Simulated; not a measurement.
# Ca, r2SCAN: a self-consistent calculation at fixed positions

Program: an electronic-structure code (development build), plane waves with its own PAW datasets. The system is an isolated atom, molecule or cluster in a periodic box.

## Input

Lengths are in Å, energies in eV and positions fractional. Keys for the starting density, mixing and convergence are left out.

```yaml
crystal:
  lattice:
    - [9.246788, 0.0, 0.0]
    - [0.0, 8.766804, 0.0]
    - [0.0, 0.0, 10.020185]
  atoms:
    - { symbol: Ca, position: [0.653275, 0.302103, 0.678894] }
kpoints:
  mp_grid: { grid: [1, 1, 1], shift: [0.0, 0.0, 0.0] }
magnetization:
  spin_polarized: false
scf:
  occupations: { method: gaussian, width: 0.073 }
  lower_state_search: "off"
hamiltonian:
  pseudopotentials: { kind: paw }
  xc: r2scan
basis:
  ecutwfc: 500
```

## Result

- Free energy: -1819.6800 eV per cell, -1819.6800 eV per atom (its zero depends on the PAW datasets)
- Energy extrapolated to zero smearing: -1819.6800 eV per cell
- Valence electrons: 10
- k-points at the start of the run: 1
- Spin: not polarised

Electrons near each atom are the smooth valence density's integral over a sphere (radii in Å: Ca 1.40). The spheres may overlap, only waves up to 11 Å⁻¹ are summed, and the values aren't ionic charges.

| Atom | Electrons |
|---|---|
| Ca 1 | 8.17 |

Long-wave Fourier components of the smooth valence density, as its integral over the cell times exp(-iG·r), in electrons:

| h k l | d, Å | Re | Im |
|---|---|---|---|
| 0 0 1 | 10.020 | -3.95 | 8.24 |
| 1 0 0 | 9.247 | -5.14 | 7.38 |
| 0 1 0 | 8.767 | -2.86 | -8.41 |
| 1 0 1 | 6.795 | -4.12 | -7.26 |
| 1 0 -1 | 6.795 | 8.24 | 1.34 |
| 0 1 1 | 6.598 | 8.20 | 0.98 |
| 0 1 -1 | 6.598 | -5.91 | 5.77 |
| 1 1 0 | 6.362 | 7.84 | 2.26 |
| 1 -1 0 | 6.362 | -4.84 | -6.56 |
| 1 1 1 | 5.371 | -5.10 | 5.73 |
| 1 1 -1 | 5.371 | -1.27 | -7.56 |
| 1 -1 1 | 5.371 | 7.54 | -1.44 |
| 1 -1 -1 | 5.371 | -3.60 | 6.77 |
| 0 0 2 | 5.010 | -4.68 | -5.83 |

This state isn't known to be the ground state.
